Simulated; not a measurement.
# Na4Mg2Pb2, a composed functional: a self-consistent calculation at fixed positions

Program: an electronic-structure code (development build), plane waves with its own PAW datasets. The cell is strained, with displaced atoms. It was generated, and needn't be a real material.

## Input

Lengths are in Å, energies in eV and positions fractional. Keys for the starting density, mixing and convergence are left out.

```yaml
crystal:
  lattice:
    - [5.176157, 0.001717, 0.036623]
    - [-2.586591, 4.382289, -0.062619]
    - [0.072895, -0.101832, 10.134154]
  atoms:
    - { symbol: Na, position: [0.329847, 0.64351, 0.56373] }
    - { symbol: Na, position: [0.641386, 0.360066, 0.092566] }
    - { symbol: Na, position: [0.295298, 0.680138, 0.95445] }
    - { symbol: Na, position: [0.698254, 0.27482, 0.416874] }
    - { symbol: Mg, position: [0.917932, 0.97302, 0.265458] }
    - { symbol: Mg, position: [0.995045, 0.949604, 0.746322] }
    - { symbol: Pb, position: [0.296318, 0.674061, 0.276056] }
    - { symbol: Pb, position: [0.60049, 0.199988, 0.711647] }
kpoints:
  mp_grid: { grid: [4, 4, 2], shift: [0.5, 0.5, 0.5] }
magnetization:
  spin_polarized: false
scf:
  occupations: { method: fermi_dirac, width: 0.0734 }
  lower_state_search: "off"
hamiltonian:
  pseudopotentials: { kind: paw }
  xc: { exchange: pbe, correlation: vwn5 }
basis:
  ecutwfc: 420
```

## Result

- Free energy: -33874.1596 eV per cell, -4234.2699 eV per atom (its zero depends on the PAW datasets)
- Energy extrapolated to zero smearing: -33874.1452 eV per cell
- Valence electrons: 84
- k-points at the start of the run: 16
- Spin: not polarised

Electrons near each atom are the smooth valence density's integral over a sphere (radii in Å: Na 1.40, Mg 1.40, Pb 1.40). The spheres may overlap, only waves up to 11 Å⁻¹ are summed, and the values aren't ionic charges.

| Atom | Electrons |
|---|---|
| Na 1 | 8.34 |
| Na 2 | 8.24 |
| Na 3 | 8.24 |
| Na 4 | 8.37 |
| Mg 5 | 8.89 |
| Mg 6 | 8.86 |
| Pb 7 | 12.24 |
| Pb 8 | 12.20 |

Long-wave Fourier components of the smooth valence density, as its integral over the cell times exp(-iG·r), in electrons:

| h k l | d, Å | Re | Im |
|---|---|---|---|
| 0 0 1 | 10.132 | -6.41 | -3.37 |
| 0 0 2 | 5.066 | -18.4 | -2.13 |
| 1 0 0 | 4.458 | -9.05 | -0.40 |
| 1 -1 0 | 4.455 | -17.2 | 2.70 |
| 0 1 0 | 4.383 | 0.41 | 2.78 |
| 1 -1 1 | 4.112 | 11.6 | -3.83 |
| 1 0 1 | 4.084 | 0.74 | -4.47 |
| 1 0 -1 | 4.078 | 1.11 | -0.22 |
| 0 1 -1 | 4.052 | -8.28 | -4.37 |
| 1 -1 -1 | 4.045 | -3.62 | -5.41 |
| 0 1 1 | 3.993 | 2.84 | 10.8 |
| 1 -1 2 | 3.383 | -18.2 | -0.33 |
| 0 0 3 | 3.377 | 13.0 | -1.21 |
| 1 0 2 | 3.350 | -9.64 | 1.70 |

This state isn't known to be the ground state.
